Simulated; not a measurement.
# Au2Si2Ce, a composed functional: a self-consistent calculation at fixed positions

Program: an electronic-structure code (development build), plane waves with its own PAW datasets. The cell is strained, with displaced atoms. It was generated, and needn't be a real material.

## Input

Lengths are in Å, energies in eV and positions fractional. Keys for the starting density, mixing and convergence are left out.

```yaml
crystal:
  lattice:
    - [0.061636, 4.514045, 0.055251]
    - [4.443628, 0.061636, -0.141401]
    - [2.419986, 2.222449, -5.334349]
  atoms:
    - { symbol: Au, position: [0.770211, 0.246263, 0.499889] }
    - { symbol: Au, position: [0.248482, 0.724199, 0.50154] }
    - { symbol: Si, position: [0.40078, 0.382113, 0.215965] }
    - { symbol: Si, position: [0.618574, 0.598506, 0.774622] }
    - { symbol: Ce, position: [0.966207, 0.999271, 0.004619] }
kpoints:
  mp_grid: { grid: [3, 3, 2], shift: [0, 0, 0] }
magnetization:
  spin_polarized: false
scf:
  occupations: { method: cold, width: 0.0103 }
hamiltonian:
  pseudopotentials: { kind: paw }
  xc:
    exchange: pbe
    correlation: pbe
    exx: { coeff: 0.156, omega: 0.183 }
basis:
  ecutwfc: 420
```

## Result

The hybrid ran on the mesh above. Its free energy and density were then corrected to a 4×5×4 mesh, by adding the change that a PBE run showed between the two meshes.

- Free energy: -34154.0865 eV per cell, -6830.8173 eV per atom (its zero depends on the PAW datasets)
- Valence electrons: 58
- k-points at the start of the run: 10
- Spin: not polarised

Electrons near each atom are the smooth valence density's integral over a sphere (radii in Å: Au 1.40, Si 1.40, Ce 1.40). The spheres may overlap, only waves up to 11 Å⁻¹ are summed, and the values aren't ionic charges.

| Atom | Electrons |
|---|---|
| Au 1 | 17.88 |
| Au 2 | 17.88 |
| Si 3 | 3.32 |
| Si 4 | 3.35 |
| Ce 5 | 9.16 |

Long-wave Fourier components of the smooth valence density, as the integral over the cell of the density times exp(-iG·r), in electrons:

| h k l | d, Å | Re | Im |
|---|---|---|---|
| 0 0 1 | 5.282 | -22.8 | -0.07 |
| 1 0 0 | 4.189 | 5.56 | 1.58 |
| 0 1 1 | 4.186 | 5.66 | -0.30 |
| 1 0 1 | 4.111 | 1.76 | 1.50 |
| 0 1 0 | 3.999 | 1.61 | -0.36 |
| 1 1 1 | 3.209 | -17.2 | 0.29 |
| 1 -1 0 | 3.119 | -17.1 | 4.40 |
| 0 1 2 | 2.848 | 3.61 | -0.24 |
| 1 0 -1 | 2.812 | 2.99 | 0.98 |
| 1 1 2 | 2.777 | 25.8 | 1.18 |
| 1 -1 -1 | 2.763 | 25.5 | -2.31 |
| 1 0 2 | 2.742 | 5.65 | 0.49 |
| 1 1 0 | 2.709 | 25.0 | 1.51 |
| 0 1 -1 | 2.676 | 5.69 | 0.29 |

This state isn't known to be the ground state. Spin polarisation was switched off, and a magnetic state may lie much lower.
